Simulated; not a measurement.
# K2OsBr6, a composed functional: a self-consistent calculation at fixed positions

Program: an electronic-structure code (development build), plane waves with its own PAW datasets. The cell is a known structure type with other elements put in, at an estimated volume. It was generated, and needn't be a real material.

## Input

Lengths are in Å, energies in eV and positions fractional. Keys for the starting density, mixing and convergence are left out.

```yaml
crystal:
  lattice:
    - [0.0, 5.030527, 5.030527]
    - [5.030527, 0.0, 5.030527]
    - [5.030527, 5.030527, 0.0]
  atoms:
    - { symbol: K, position: [0.25, 0.25, 0.25] }
    - { symbol: K, position: [0.75, 0.75, 0.75] }
    - { symbol: Os, position: [0.0, 0.0, 0.0] }
    - { symbol: Br, position: [0.757, 0.243, 0.243] }
    - { symbol: Br, position: [0.243, 0.757, 0.243] }
    - { symbol: Br, position: [0.243, 0.757, 0.757] }
    - { symbol: Br, position: [0.757, 0.243, 0.757] }
    - { symbol: Br, position: [0.243, 0.243, 0.757] }
    - { symbol: Br, position: [0.757, 0.757, 0.243] }
kpoints:
  mp_grid: { grid: [3, 3, 3], shift: [0.0, 0.0, 0.0] }
magnetization:
  spin_polarized: false
scf:
  occupations: { method: fermi_dirac, width: 0.0603 }
  lower_state_search: "off"
hamiltonian:
  pseudopotentials: { kind: paw }
  xc: { exchange: b88, correlation: none }
basis:
  ecutwfc: 420
```

## Result

- Free energy: -30835.5548 eV per cell, -3426.1728 eV per atom (its zero depends on the PAW datasets)
- Energy extrapolated to zero smearing: -30835.5038 eV per cell
- Valence electrons: 76
- k-points at the start of the run: 4
- Spin: not polarised

Electrons near each atom are the smooth valence density's integral over a sphere (radii in Å: K 1.40, Os 1.40, Br 1.40). The spheres may overlap, only waves up to 11 Å⁻¹ are summed, and the values aren't ionic charges.

| Atom | Electrons |
|---|---|
| K 1 | 7.80 |
| K 2 | 7.80 |
| Os 3 | 14.91 |
| Br 4 | 6.16 |
| Br 5 | 6.16 |
| Br 6 | 6.16 |
| Br 7 | 6.16 |
| Br 8 | 6.16 |
| Br 9 | 6.16 |

Long-wave Fourier components of the smooth valence density, as its integral over the cell times exp(-iG·r), in electrons:

| h k l | d, Å | Re | Im |
|---|---|---|---|
| 0 0 1 | 5.809 | 14.9 | 0.00 |
| 0 1 0 | 5.809 | 14.9 | 0.00 |
| 1 0 0 | 5.809 | 14.9 | 0.00 |
| 1 1 1 | 5.809 | 14.9 | 0.00 |
| 0 1 1 | 5.030 | 9.09 | 0.00 |
| 1 0 1 | 5.030 | 9.09 | 0.00 |
| 1 1 0 | 5.030 | 9.09 | 0.00 |
| 0 1 -1 | 3.557 | 14.4 | 0.00 |
| 1 0 -1 | 3.557 | 14.4 | 0.00 |
| 1 1 2 | 3.557 | 14.4 | 0.00 |
| 1 2 1 | 3.557 | 14.4 | 0.00 |
| 1 -1 0 | 3.557 | 14.4 | 0.00 |
| 2 1 1 | 3.557 | 14.4 | 0.00 |
| 0 1 2 | 3.034 | 8.90 | 0.00 |

This state isn't known to be the ground state.
